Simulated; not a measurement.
# Mo4Co2Sn2S8, PBEsol: a self-consistent calculation at fixed positions

Program: an electronic-structure code (development build), plane waves with its own PAW datasets. The cell is a known structure type with other elements put in, then strained and with its atoms displaced. It was generated, and needn't be a real material.

## Input

Lengths are in Å, energies in eV and positions fractional. Keys for the starting density, mixing and convergence are left out.

```yaml
crystal:
  lattice:
    - [6.468817, 0.024803, 0.137073]
    - [0.02627, 6.83249, 0.010853]
    - [0.17328, 0.012834, 8.197926]
  atoms:
    - { symbol: Mo, position: [0.28952, 0.137134, 0.448854] }
    - { symbol: Mo, position: [0.807287, 0.817732, 0.936305] }
    - { symbol: Mo, position: [0.314268, 0.672545, 0.205929] }
    - { symbol: Mo, position: [0.830946, 0.357404, 0.70169] }
    - { symbol: Co, position: [0.818366, 0.339636, 0.214726] }
    - { symbol: Co, position: [0.299136, 0.669507, 0.70287] }
    - { symbol: Sn, position: [0.28271, 0.180905, 0.959363] }
    - { symbol: Sn, position: [0.807924, 0.843279, 0.437944] }
    - { symbol: S, position: [0.412751, 0.347446, 0.199896] }
    - { symbol: S, position: [0.935028, 0.68018, 0.687783] }
    - { symbol: S, position: [0.93087, 0.19311, 0.973259] }
    - { symbol: S, position: [0.422463, 0.813954, 0.44535] }
    - { symbol: S, position: [0.433986, 0.855572, 0.954127] }
    - { symbol: S, position: [0.906699, 0.18302, 0.452451] }
    - { symbol: S, position: [0.433845, 0.317195, 0.717822] }
    - { symbol: S, position: [0.922996, 0.655367, 0.217394] }
kpoints:
  mp_grid: { grid: [3, 3, 3], shift: [0.0, 0.5, 0.5] }
magnetization:
  spin_polarized: false
scf:
  occupations: { method: fermi_dirac, width: 0.1246 }
  lower_state_search: "off"
hamiltonian:
  pseudopotentials: { kind: paw }
  xc: pbesol
basis:
  ecutwfc: 420
```

## Result

- Free energy: -48748.4198 eV per cell, -3046.7762 eV per atom (its zero depends on the PAW datasets)
- Energy extrapolated to zero smearing: -48747.8803 eV per cell
- Valence electrons: 166
- k-points at the start of the run: 14
- Spin: not polarised

Electrons near each atom are the smooth valence density's integral over a sphere (radii in Å: Mo 1.40, Co 1.39, Sn 1.40, S 1.32). The spheres may overlap, only waves up to 11 Å⁻¹ are summed, and the values aren't ionic charges.

| Atom | Electrons |
|---|---|
| Mo 1 | 12.41 |
| Mo 2 | 12.41 |
| Mo 3 | 12.62 |
| Mo 4 | 12.52 |
| Co 5 | 16.53 |
| Co 6 | 16.24 |
| Sn 7 | 12.54 |
| Sn 8 | 12.46 |
| S 9 | 5.44 |
| S 10 | 5.58 |
| S 11 | 5.44 |
| S 12 | 5.54 |
| S 13 | 5.42 |
| S 14 | 5.50 |
| S 15 | 5.33 |
| S 16 | 5.47 |

Long-wave Fourier components of the smooth valence density, as its integral over the cell times exp(-iG·r), in electrons:

| h k l | d, Å | Re | Im |
|---|---|---|---|
| 0 0 1 | 8.192 | -1.43 | -2.19 |
| 0 1 0 | 6.832 | -5.69 | 1.98 |
| 1 0 0 | 6.464 | 5.91 | -1.99 |
| 0 1 1 | 5.255 | -9.85 | -5.46 |
| 0 1 -1 | 5.240 | 5.37 | -3.15 |
| 1 0 1 | 5.182 | 6.74 | -1.29 |
| 1 0 -1 | 4.973 | -8.23 | 1.98 |
| 1 1 0 | 4.714 | 2.81 | -9.80 |
| 1 -1 0 | 4.678 | -7.86 | 3.35 |
| 1 1 1 | 4.145 | -10.4 | -1.27 |
| 1 -1 1 | 4.113 | 2.16 | 1.34 |
| 0 0 2 | 4.096 | -10.6 | 0.01 |
| 1 1 -1 | 4.029 | 2.32 | 0.27 |
| 1 -1 -1 | 4.013 | 5.38 | -1.54 |

This state isn't known to be the ground state.
